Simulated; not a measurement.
# Sm2Si2Au2, r2SCAN: a self-consistent calculation at fixed positions

Program: an electronic-structure code (development build), plane waves with its own PAW datasets. The cell is a known structure type with other elements put in, at an estimated volume. It was generated, and needn't be a real material.

## Input

Lengths are in Å, energies in eV and positions fractional. Keys for the starting density, mixing and convergence are left out.

```yaml
crystal:
  lattice:
    - [2.18085701, 3.77735397, 0.0]
    - [-2.18085701, 3.77735397, 0.0]
    - [0.0, 0.0, 7.30972869]
  atoms:
    - { symbol: Sm, position: [0.0, 0.0, 0.0] }
    - { symbol: Sm, position: [0.0, 0.0, 0.5] }
    - { symbol: Si, position: [0.3333, 0.3334, 0.295] }
    - { symbol: Si, position: [0.3334, 0.3333, 0.705] }
    - { symbol: Au, position: [0.6667, 0.6666, 0.222] }
    - { symbol: Au, position: [0.6666, 0.6667, 0.778] }
kpoints:
  mp_grid: { grid: [5, 5, 3], shift: [0.0, 0.0, 0.0] }
magnetization:
  spin_polarized: false
scf:
  occupations: { method: gaussian, width: 0.0202 }
  lower_state_search: standard
hamiltonian:
  pseudopotentials: { kind: paw }
  xc: r2scan
basis:
  ecutwfc: 500
```

## Result

- Free energy: -44115.9293 eV per cell, -7352.6549 eV per atom (its zero depends on the PAW datasets)
- Energy extrapolated to zero smearing: -44115.9282 eV per cell
- Valence electrons: 78
- k-points at the start of the run: 24
- Spin: not polarised

Electrons near each atom are the smooth valence density's integral over a sphere (radii in Å: Sm 1.40, Si 1.40, Au 1.40). The spheres may overlap, only waves up to 11 Å⁻¹ are summed, and the values aren't ionic charges.

| Atom | Electrons |
|---|---|
| Sm 1 | 13.76 |
| Sm 2 | 13.82 |
| Si 3 | 3.44 |
| Si 4 | 3.44 |
| Au 5 | 18.08 |
| Au 6 | 18.08 |

Long-wave Fourier components of the smooth valence density, as the integral over the cell of the density times exp(-iG·r), in electrons:

| h k l | d, Å | Re | Im |
|---|---|---|---|
| 0 0 1 | 7.310 | 4.25 | 0.00 |
| 0 1 0 | 3.777 | 5.32 | 20.9 |
| 1 0 0 | 3.777 | 5.32 | 20.9 |
| 1 1 0 | 3.777 | 5.33 | -20.9 |
| 0 0 2 | 3.655 | -7.84 | 0.00 |
| 0 1 1 | 3.356 | -1.83 | 4.65 |
| 0 1 -1 | 3.356 | -1.83 | 4.63 |
| 1 0 1 | 3.356 | -1.83 | 4.63 |
| 1 0 -1 | 3.356 | -1.83 | 4.65 |
| 1 1 1 | 3.356 | -1.82 | -4.64 |
| 1 1 -1 | 3.356 | -1.82 | -4.64 |
| 0 1 2 | 2.627 | 25.2 | -15.7 |
| 0 1 -2 | 2.627 | 25.2 | -15.7 |
| 1 0 2 | 2.627 | 25.2 | -15.7 |

This state isn't known to be the ground state. Spin polarisation was switched off, and a magnetic state may lie much lower.
